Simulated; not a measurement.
# ReRu, PBE: a self-consistent calculation at fixed positions

Program: an electronic-structure code (development build), plane waves with its own PAW datasets. The cell is a known structure type with other elements put in, at an estimated volume. It was generated, and needn't be a real material.

## Input

Lengths are in Å, energies in eV and positions fractional. Keys for the starting density, mixing and convergence are left out.

```yaml
crystal:
  lattice:
    - [2.925405, 0.0, 0.0]
    - [0.0, 2.925405, 0.0]
    - [0.0, 0.0, 2.925405]
  atoms:
    - { symbol: Re, position: [0.0, 0.0, 0.0] }
    - { symbol: Ru, position: [0.5, 0.5, 0.5] }
kpoints:
  mp_grid: { grid: [6, 6, 6], shift: [0.5, 0.5, 0.5] }
magnetization:
  spin_polarized: false
scf:
  occupations: { method: fermi_dirac }
  lower_state_search: "off"
hamiltonian:
  pseudopotentials: { kind: paw }
  xc: pbe
basis:
  ecutwfc: 420
```

## Result

- Free energy: -16744.8573 eV per cell, -8372.4287 eV per atom (its zero depends on the PAW datasets)
- Energy extrapolated to zero smearing: -16744.8119 eV per cell
- Valence electrons: 31
- k-points at the start of the run: 10
- Spin: not polarised

Electrons near each atom are the smooth valence density's integral over a sphere (radii in Å: Re 1.40, Ru 1.40). The spheres may overlap, only waves up to 11 Å⁻¹ are summed, and the values aren't ionic charges.

| Atom | Electrons |
|---|---|
| Re 1 | 14.34 |
| Ru 2 | 16.03 |

Long-wave Fourier components of the smooth valence density, as its integral over the cell times exp(-iG·r), in electrons:

| h k l | d, Å | Re | Im |
|---|---|---|---|
| 0 0 1 | 2.925 | -1.41 | 0.00 |
| 0 1 0 | 2.925 | -1.41 | 0.00 |
| 1 0 0 | 2.925 | -1.41 | 0.00 |
| 0 1 1 | 2.069 | 10.9 | 0.00 |
| 0 1 -1 | 2.069 | 10.9 | 0.00 |
| 1 0 1 | 2.069 | 10.9 | 0.00 |
| 1 0 -1 | 2.069 | 10.9 | 0.00 |
| 1 1 0 | 2.069 | 10.9 | 0.00 |
| 1 -1 0 | 2.069 | 10.9 | 0.00 |
| 1 1 1 | 1.689 | -0.97 | 0.00 |
| 1 1 -1 | 1.689 | -0.97 | 0.00 |
| 1 -1 1 | 1.689 | -0.97 | 0.00 |
| 1 -1 -1 | 1.689 | -0.97 | 0.00 |
| 0 0 2 | 1.463 | 4.91 | 0.00 |

This state isn't known to be the ground state.
